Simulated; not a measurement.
# Ge3P, PBE: a self-consistent calculation at fixed positions

Program: an electronic-structure code (development build), plane waves with its own PAW datasets. The cell is a known structure type with other elements put in, at an estimated volume. It was generated, and needn't be a real material.

## Input

Lengths are in Å, energies in eV and positions fractional. Keys for the starting density, mixing and convergence are left out.

```yaml
crystal:
  lattice:
    - [0.0, 3.415985, 3.415985]
    - [3.415985, 0.0, 3.415985]
    - [3.415985, 3.415985, 0.0]
  atoms:
    - { symbol: Ge, position: [0.25, 0.25, 0.25] }
    - { symbol: Ge, position: [0.75, 0.75, 0.75] }
    - { symbol: P, position: [0.0, 0.0, 0.0] }
    - { symbol: Ge, position: [0.5, 0.5, 0.5] }
kpoints:
  mp_grid: { grid: [5, 5, 5], shift: [0.0, 0.0, 0.0] }
magnetization:
  spin_polarized: false
scf:
  occupations: { method: fermi_dirac }
  lower_state_search: "off"
hamiltonian:
  pseudopotentials: { kind: paw }
  xc: pbe
basis:
  ecutwfc: 420
```

## Result

- Free energy: -13638.6508 eV per cell, -3409.6627 eV per atom (its zero depends on the PAW datasets)
- Energy extrapolated to zero smearing: -13638.5877 eV per cell
- Valence electrons: 47
- k-points at the start of the run: 10
- Spin: not polarised

Electrons near each atom are the smooth valence density's integral over a sphere (radii in Å: Ge 1.40, P 1.39). The spheres may overlap, only waves up to 11 Å⁻¹ are summed, and the values aren't ionic charges.

| Atom | Electrons |
|---|---|
| Ge 1 | 12.53 |
| Ge 2 | 12.53 |
| P 3 | 4.00 |
| Ge 4 | 12.55 |

Long-wave Fourier components of the smooth valence density, as its integral over the cell times exp(-iG·r), in electrons:

| h k l | d, Å | Re | Im |
|---|---|---|---|
| 1 1 1 | 3.944 | -8.24 | 0.00 |
| 0 0 1 | 3.944 | -8.24 | 0.00 |
| 0 1 0 | 3.944 | -8.24 | 0.00 |
| 1 0 0 | 3.944 | -8.24 | 0.00 |
| 0 1 1 | 3.416 | -8.05 | 0.00 |
| 1 0 1 | 3.416 | -8.05 | 0.00 |
| 1 1 0 | 3.416 | -8.05 | 0.00 |
| 0 1 -1 | 2.416 | 26.0 | 0.00 |
| 1 0 -1 | 2.416 | 26.0 | 0.00 |
| 1 1 2 | 2.416 | 26.0 | 0.00 |
| 1 2 1 | 2.416 | 26.0 | 0.00 |
| 1 -1 0 | 2.416 | 26.0 | 0.00 |
| 2 1 1 | 2.416 | 26.0 | 0.00 |
| 0 2 1 | 2.060 | -7.09 | 0.00 |

This state isn't known to be the ground state.
